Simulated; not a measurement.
# ZnWO6Sr2, r2SCAN: a self-consistent calculation at fixed positions

Program: an electronic-structure code (development build), plane waves with its own PAW datasets. The cell is strained, with displaced atoms. It was generated, and needn't be a real material.

## Input

Lengths are in Å, energies in eV and positions fractional. Keys for the starting density, mixing and convergence are left out.

```yaml
crystal:
  lattice:
    - [0.090579, 4.047566, 3.864575]
    - [4.142526, -0.007045, 3.962199]
    - [4.060721, 4.063384, 0.074761]
  atoms:
    - { symbol: Zn, position: [0.47817, 0.514947, 0.519364] }
    - { symbol: W, position: [0.967829, 0.00837, 0.997241] }
    - { symbol: O, position: [0.692414, 0.311613, 0.2561] }
    - { symbol: O, position: [0.301556, 0.715754, 0.267232] }
    - { symbol: O, position: [0.289205, 0.713934, 0.71043] }
    - { symbol: O, position: [0.748925, 0.264967, 0.717471] }
    - { symbol: O, position: [0.251817, 0.298667, 0.69054] }
    - { symbol: O, position: [0.707258, 0.736594, 0.262603] }
    - { symbol: Sr, position: [0.256589, 0.268159, 0.226177] }
    - { symbol: Sr, position: [0.728257, 0.773226, 0.749893] }
kpoints:
  mp_grid: { grid: [4, 4, 4], shift: [0.0, 0.5, 0.5] }
magnetization:
  spin_polarized: false
scf:
  occupations: { method: methfessel_paxton, width: 0.212 }
  lower_state_search: "off"
hamiltonian:
  pseudopotentials: { kind: paw }
  xc: r2scan
basis:
  ecutwfc: 500
```

## Result

- Free energy: -24244.8620 eV per cell, -2424.4862 eV per atom (its zero depends on the PAW datasets)
- Energy extrapolated to zero smearing: -24244.8667 eV per cell
- Valence electrons: 82
- k-points at the start of the run: 32
- Spin: not polarised

Electrons near each atom are the smooth valence density's integral over a sphere (radii in Å: Zn 1.40, W 1.40, O 0.95, Sr 1.40). The spheres may overlap, only waves up to 11 Å⁻¹ are summed, and the values aren't ionic charges.

| Atom | Electrons |
|---|---|
| Zn 1 | 14.93 |
| W 2 | 12.02 |
| O 3 | 5.62 |
| O 4 | 5.68 |
| O 5 | 5.83 |
| O 6 | 5.70 |
| O 7 | 5.71 |
| O 8 | 5.73 |
| Sr 9 | 8.02 |
| Sr 10 | 8.00 |

Long-wave Fourier components of the smooth valence density, as its integral over the cell times exp(-iG·r), in electrons:

| h k l | d, Å | Re | Im |
|---|---|---|---|
| 0 1 0 | 4.685 | -6.62 | 0.79 |
| 1 1 1 | 4.673 | -4.49 | 2.12 |
| 0 0 1 | 4.556 | -4.42 | 0.89 |
| 1 0 0 | 4.532 | -7.69 | 0.33 |
| 1 0 1 | 4.059 | 16.6 | 6.24 |
| 0 1 1 | 4.053 | 17.6 | -0.41 |
| 1 1 0 | 3.873 | 17.1 | 1.33 |
| 1 1 2 | 2.872 | 15.0 | 1.29 |
| 1 -1 0 | 2.865 | 16.2 | 8.04 |
| 1 2 1 | 2.863 | 15.9 | -2.23 |
| 0 1 -1 | 2.810 | 15.5 | -1.58 |
| 2 1 1 | 2.794 | 15.0 | 3.63 |
| 1 0 -1 | 2.741 | 14.8 | 1.82 |
| 1 2 2 | 2.465 | 1.47 | 3.12 |

This state isn't known to be the ground state.
